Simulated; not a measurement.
# F6Os2K2, r2SCAN +U: a self-consistent calculation at fixed positions

Program: an electronic-structure code (development build), plane waves with its own PAW datasets. The cell is a slab in vacuum. It was generated, and needn't be a real material.

## Input

Lengths are in Å, energies in eV and positions fractional. Keys for the starting density, mixing and convergence are left out.

```yaml
crystal:
  lattice:
    - [5.964585, 0.0, 0.0]
    - [2.815802, 5.271337, 0.0]
    - [0.0, 0.0, 20.65282456]
  atoms:
    - { symbol: F, position: [0.177002, 0.182878, 0.41156598] }
    - { symbol: F, position: [0.573585, 0.556014, 0.53286341] }
    - { symbol: F, position: [0.015847, 0.982923, 0.538181] }
    - { symbol: F, position: [0.687696, 0.718513, 0.41609748] }
    - { symbol: F, position: [0.671743, 0.212981, 0.41440005] }
    - { symbol: F, position: [0.072282, 0.487265, 0.53201187] }
    - { symbol: Os, position: [0.876972, 0.38292, 0.47721476], spin: 2.0 }
    - { symbol: K, position: [0.516504, 0.017361, 0.52806066] }
    - { symbol: K, position: [0.219208, 0.69797, 0.41494006] }
    - { symbol: Os, position: [0.178128, 0.680629, 0.58843402], spin: 2.0 }
kpoints:
  mp_grid: { grid: [4, 4, 1], shift: [0.0, 0.5, 0.0] }
magnetization:
  spin_polarized: true
scf:
  occupations: { method: fermi_dirac }
hamiltonian:
  pseudopotentials: { kind: paw }
  xc: r2scan
  hubbard: { projectors: atomic, sites: [{ species: Os, l: d, u_eff: 1.96 }] }
efield:
  axis: 3
  dipole_correction: true
  amplitude: 0.215
basis:
  ecutwfc: 500
```

## Result

- Free energy: -30730.9794 eV per cell, -3073.0979 eV per atom (its zero depends on the PAW datasets)
- Energy extrapolated to zero smearing: -30730.9792 eV per cell
- Valence electrons: 92
- k-points at the start of the run: 8
- Spin: collinear
- Total spin moment of the cell: about 6.0 μB

Electrons near each atom are the smooth valence density's integral over a sphere (radii in Å: F 0.96, Os 1.40, K 1.40). The spheres may overlap, only waves up to 11 Å⁻¹ are summed, and the values aren't ionic charges. The spin moments are the program's own, from other spheres that don't overlap.

| Atom | Electrons | Spin moment, μB |
|---|---|---|
| F 1 | 6.67 | 0.04 |
| F 2 | 6.76 | 0.08 |
| F 3 | 6.78 | 0.14 |
| F 4 | 6.65 | -0.01 |
| F 5 | 6.64 | 0.02 |
| F 6 | 6.88 | 0.12 |
| Os 7 | 14.63 | 0.58 |
| K 8 | 7.81 | 0.01 |
| K 9 | 7.79 | 0.00 |
| Os 10 | 14.60 | 1.91 |

Long-wave Fourier components of the smooth valence density, as its integral over the cell times exp(-iG·r), in electrons:

| h k l | d, Å | Re | Im |
|---|---|---|---|
| 0 0 1 | 20.653 | -83.6 | -3.29 |
| 0 0 2 | 10.326 | 61.4 | 5.06 |
| 0 0 3 | 6.884 | -32.7 | -4.07 |
| 0 1 0 | 5.271 | -13.4 | 5.41 |
| 1 0 0 | 5.261 | 12.8 | -3.35 |
| 0 0 4 | 5.163 | 6.00 | -0.10 |
| 1 1 0 | 5.121 | 6.76 | -4.51 |
| 0 1 1 | 5.108 | 4.84 | -5.43 |
| 0 1 -1 | 5.108 | 20.2 | -1.87 |
| 1 0 1 | 5.098 | -4.92 | 4.06 |
| 1 0 -1 | 5.098 | -18.7 | -1.16 |
| 1 1 1 | 4.970 | -12.5 | 9.53 |
| 1 1 -1 | 4.970 | 1.98 | 1.76 |
| 0 1 2 | 4.695 | 2.72 | 1.69 |

This state isn't known to be the ground state.
